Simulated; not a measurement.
# Ho2Ga6, r2SCAN: a self-consistent calculation at fixed positions

Program: an electronic-structure code (development build), plane waves with its own PAW datasets. The cell matches entry 1523404 of the Crystallography Open Database, at 1.043 times its volume per atom.

## Input

Lengths are in Å, energies in eV and positions fractional. Keys for the starting density, mixing and convergence are left out.

```yaml
crystal:
  lattice:
    - [4.29470631, 4.29470631, 0.0]
    - [0.0, 4.29470631, 4.29470631]
    - [4.29470631, 0.0, 4.29470631]
  atoms:
    - { symbol: Ho, position: [0.0, 0.0, 0.0], spin: 4.0 }
    - { symbol: Ho, position: [0.5, 0.5, 0.5], spin: 4.0 }
    - { symbol: Ga, position: [0.0, 0.5, 0.0] }
    - { symbol: Ga, position: [0.5, 0.0, 0.5] }
    - { symbol: Ga, position: [0.0, 0.0, 0.5] }
    - { symbol: Ga, position: [0.5, 0.5, 0.0] }
    - { symbol: Ga, position: [0.0, 0.5, 0.5] }
    - { symbol: Ga, position: [0.5, 0.0, 0.0] }
kpoints:
  mp_grid: { grid: [4, 4, 4], shift: [0.0, 0.0, 0.0] }
magnetization:
  spin_polarized: true
scf:
  occupations: { method: fermi_dirac, width: 0.0109 }
hamiltonian:
  pseudopotentials: { kind: paw }
  xc: r2scan
basis:
  ecutwfc: 500
```

## Result

- Free energy: -45409.7668 eV per cell, -5676.2209 eV per atom (its zero depends on the PAW datasets)
- Energy extrapolated to zero smearing: -45409.7661 eV per cell
- Valence electrons: 120
- k-points at the start of the run: 36 (the crystal's symmetry wasn't imposed)
- Spin: collinear
- Total spin moment of the cell: about 8.0 μB

Electrons near each atom are the smooth valence density's integral over a sphere (radii in Å: Ho 1.40, Ga 1.40). The spheres may overlap, only waves up to 11 Å⁻¹ are summed, and the values aren't ionic charges. The spin moments are the program's own, from other spheres that don't overlap.

| Atom | Electrons | Spin moment, μB |
|---|---|---|
| Ho 1 | 18.90 | 3.97 |
| Ho 2 | 18.90 | 3.97 |
| Ga 3 | 11.98 | 0.01 |
| Ga 4 | 11.98 | 0.01 |
| Ga 5 | 11.98 | 0.00 |
| Ga 6 | 11.98 | 0.00 |
| Ga 7 | 11.98 | 0.00 |
| Ga 8 | 11.98 | 0.00 |

Long-wave Fourier components of the smooth valence density, as its integral over the cell times exp(-iG·r), in electrons:

| h k l | d, Å | Re | Im |
|---|---|---|---|
| 0 1 1 | 4.295 | 11.5 | 0.00 |
| 1 0 1 | 4.295 | 11.5 | 0.00 |
| 1 1 0 | 4.295 | 11.5 | 0.00 |
| 0 1 -1 | 3.037 | 8.59 | 0.00 |
| 1 0 -1 | 3.037 | 8.57 | 0.00 |
| 1 1 2 | 3.037 | 8.59 | 0.00 |
| 1 2 1 | 3.037 | 8.59 | 0.00 |
| 1 -1 0 | 3.037 | 8.59 | 0.00 |
| 2 1 1 | 3.037 | 8.59 | 0.00 |
| 0 0 2 | 2.479 | 71.4 | 0.00 |
| 0 2 0 | 2.479 | 71.4 | 0.00 |
| 2 0 0 | 2.479 | 71.4 | 0.00 |
| 2 2 2 | 2.479 | 71.4 | 0.00 |
| 0 2 2 | 2.147 | 63.8 | 0.00 |

This state isn't known to be the ground state. An open f shell has many self-consistent states, and a run often ends in a higher one.
